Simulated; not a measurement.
# CrF6K2Zr, PBE +U: a self-consistent calculation at fixed positions

Program: an electronic-structure code (development build), plane waves with its own PAW datasets. The cell is a known structure type with other elements put in, at an estimated volume. It was generated, and needn't be a real material.

## Input

Lengths are in Å, energies in eV and positions fractional. Keys for the starting density, mixing and convergence are left out.

```yaml
crystal:
  lattice:
    - [0.0, 4.054627, 4.054627]
    - [4.054627, 0.0, 4.054627]
    - [4.054627, 4.054627, 0.0]
  atoms:
    - { symbol: Cr, position: [0.0, 0.0, 0.0], spin: 3.0 }
    - { symbol: F, position: [0.7707, 0.2293, 0.2293] }
    - { symbol: F, position: [0.2293, 0.7707, 0.2293] }
    - { symbol: F, position: [0.2293, 0.7707, 0.7707] }
    - { symbol: F, position: [0.7707, 0.2293, 0.7707] }
    - { symbol: F, position: [0.2293, 0.2293, 0.7707] }
    - { symbol: F, position: [0.7707, 0.7707, 0.2293] }
    - { symbol: K, position: [0.25, 0.25, 0.25] }
    - { symbol: K, position: [0.75, 0.75, 0.75] }
    - { symbol: Zr, position: [0.5, 0.5, 0.5] }
kpoints:
  mp_grid: { grid: [4, 4, 4], shift: [0.0, 0.0, 0.0] }
magnetization:
  spin_polarized: true
scf:
  occupations: { method: gaussian, width: 0.0134 }
hamiltonian:
  pseudopotentials: { kind: paw }
  xc: pbe
  hubbard:
    projectors: all-electron-ortho-atomic
    sites: [{ species: Cr, l: d, u_eff: 6.28 }]
    double_counting: amf
basis:
  ecutwfc: 420
```

## Result

- Free energy: -15497.7750 eV per cell, -1549.7775 eV per atom (its zero depends on the PAW datasets)
- Energy extrapolated to zero smearing: -15497.7750 eV per cell
- Valence electrons: 86
- k-points at the start of the run: 36 (the crystal's symmetry wasn't imposed)
- Spin: collinear
- Total spin moment of the cell: about 2.0 μB

Electrons near each atom are the smooth valence density's integral over a sphere (radii in Å: Cr 1.40, F 0.96, K 1.40, Zr 1.40). The spheres may overlap, only waves up to 11 Å⁻¹ are summed, and the values aren't ionic charges. The spin moments are the program's own, from other spheres that don't overlap.

| Atom | Electrons | Spin moment, μB |
|---|---|---|
| Cr 1 | 15.16 | 0.01 |
| F 2 | 6.80 | 0.01 |
| F 3 | 6.81 | 0.04 |
| F 4 | 6.80 | 0.01 |
| F 5 | 6.81 | 0.04 |
| F 6 | 6.80 | 0.01 |
| F 7 | 6.80 | 0.01 |
| K 8 | 7.86 | 0.02 |
| K 9 | 7.86 | 0.02 |
| Zr 10 | 10.35 | 0.81 |

Eigenvalues of the Hubbard occupation matrices (spin up; spin down):

- Cr 1 3d: 0.08 0.14 0.14 0.98 0.99; 0.06 0.14 0.14 0.98 0.99

Long-wave Fourier components of the smooth valence density, as its integral over the cell times exp(-iG·r), in electrons:

| h k l | d, Å | Re | Im |
|---|---|---|---|
| 0 0 1 | 4.682 | 7.86 | 0.00 |
| 0 1 0 | 4.682 | 7.86 | 0.00 |
| 1 0 0 | 4.682 | 7.86 | 0.00 |
| 1 1 1 | 4.682 | 7.86 | 0.00 |
| 0 1 1 | 4.055 | 19.2 | 0.00 |
| 1 0 1 | 4.055 | 19.0 | 0.00 |
| 1 1 0 | 4.055 | 19.2 | 0.00 |
| 0 1 -1 | 2.867 | 14.5 | 0.00 |
| 1 0 -1 | 2.867 | 14.6 | 0.00 |
| 1 1 2 | 2.867 | 14.5 | 0.00 |
| 1 2 1 | 2.867 | 14.6 | 0.00 |
| 1 -1 0 | 2.867 | 14.5 | 0.00 |
| 2 1 1 | 2.867 | 14.5 | 0.00 |
| 0 1 2 | 2.445 | 2.22 | 0.00 |

This state isn't known to be the ground state.
